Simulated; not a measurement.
# Fe2Nb2O8, a composed functional: a self-consistent calculation at fixed positions

Program: an electronic-structure code (development build), plane waves with its own PAW datasets. The cell is strained, with displaced atoms. It was generated, and needn't be a real material.

## Input

Lengths are in Å, energies in eV and positions fractional. Keys for the starting density, mixing and convergence are left out.

```yaml
crystal:
  lattice:
    - [4.995068, -0.008225, 0.032805]
    - [-0.009238, 5.52473, -0.058163]
    - [0.025609, -0.048093, 4.658716]
  atoms:
    - { symbol: Fe, position: [0.250547, 0.672096, 0.48543] }
    - { symbol: Fe, position: [0.75775, 0.337567, 0.482983] }
    - { symbol: Nb, position: [0.258388, 0.182009, 0.008593] }
    - { symbol: Nb, position: [0.751952, 0.819036, 0.996911] }
    - { symbol: O, position: [0.91663, 0.103148, 0.764282] }
    - { symbol: O, position: [0.574626, 0.123057, 0.249359] }
    - { symbol: O, position: [0.07932, 0.8833, 0.238591] }
    - { symbol: O, position: [0.42887, 0.885944, 0.758699] }
    - { symbol: O, position: [0.410183, 0.376533, 0.757958] }
    - { symbol: O, position: [0.086129, 0.3733, 0.258161] }
    - { symbol: O, position: [0.57438, 0.610743, 0.264703] }
    - { symbol: O, position: [0.91682, 0.628166, 0.739678] }
kpoints:
  mp_grid: { grid: [4, 3, 4], shift: [0.5, 0.0, 0.0] }
magnetization:
  spin_polarized: false
scf:
  occupations: { method: fermi_dirac }
  lower_state_search: "off"
hamiltonian:
  pseudopotentials: { kind: paw }
  xc: { exchange: r2scan, correlation: pbe }
basis:
  ecutwfc: 500
```

## Result

- Free energy: -22649.2563 eV per cell, -1887.4380 eV per atom (its zero depends on the PAW datasets)
- Energy extrapolated to zero smearing: -22649.0792 eV per cell
- Valence electrons: 106
- k-points at the start of the run: 24
- Spin: not polarised

Electrons near each atom are the smooth valence density's integral over a sphere (radii in Å: Fe 1.40, Nb 1.40, O 0.95). The spheres may overlap, only waves up to 11 Å⁻¹ are summed, and the values aren't ionic charges.

| Atom | Electrons |
|---|---|
| Fe 1 | 16.06 |
| Fe 2 | 16.01 |
| Nb 3 | 12.47 |
| Nb 4 | 12.13 |
| O 5 | 5.74 |
| O 6 | 5.81 |
| O 7 | 5.79 |
| O 8 | 5.77 |
| O 9 | 5.82 |
| O 10 | 5.87 |
| O 11 | 5.78 |
| O 12 | 5.84 |

Long-wave Fourier components of the smooth valence density, as its integral over the cell times exp(-iG·r), in electrons:

| h k l | d, Å | Re | Im |
|---|---|---|---|
| 0 1 0 | 5.524 | -4.64 | 0.21 |
| 1 0 0 | 4.995 | -0.13 | -0.33 |
| 0 0 1 | 4.658 | -7.88 | -2.96 |
| 1 -1 0 | 3.711 | -6.05 | -0.69 |
| 1 1 0 | 3.699 | 6.38 | 0.42 |
| 0 1 -1 | 3.598 | 21.5 | -2.67 |
| 0 1 1 | 3.525 | 18.2 | 1.05 |
| 1 0 1 | 3.427 | -1.66 | -0.28 |
| 1 0 -1 | 3.386 | 0.26 | -0.52 |
| 1 -1 1 | 2.935 | 30.4 | 1.73 |
| 1 1 -1 | 2.904 | -28.2 | 4.53 |
| 1 1 1 | 2.890 | -30.6 | -0.73 |
| 1 -1 -1 | 2.870 | 30.9 | -2.16 |
| 0 2 0 | 2.762 | -16.0 | 0.89 |

This state isn't known to be the ground state.
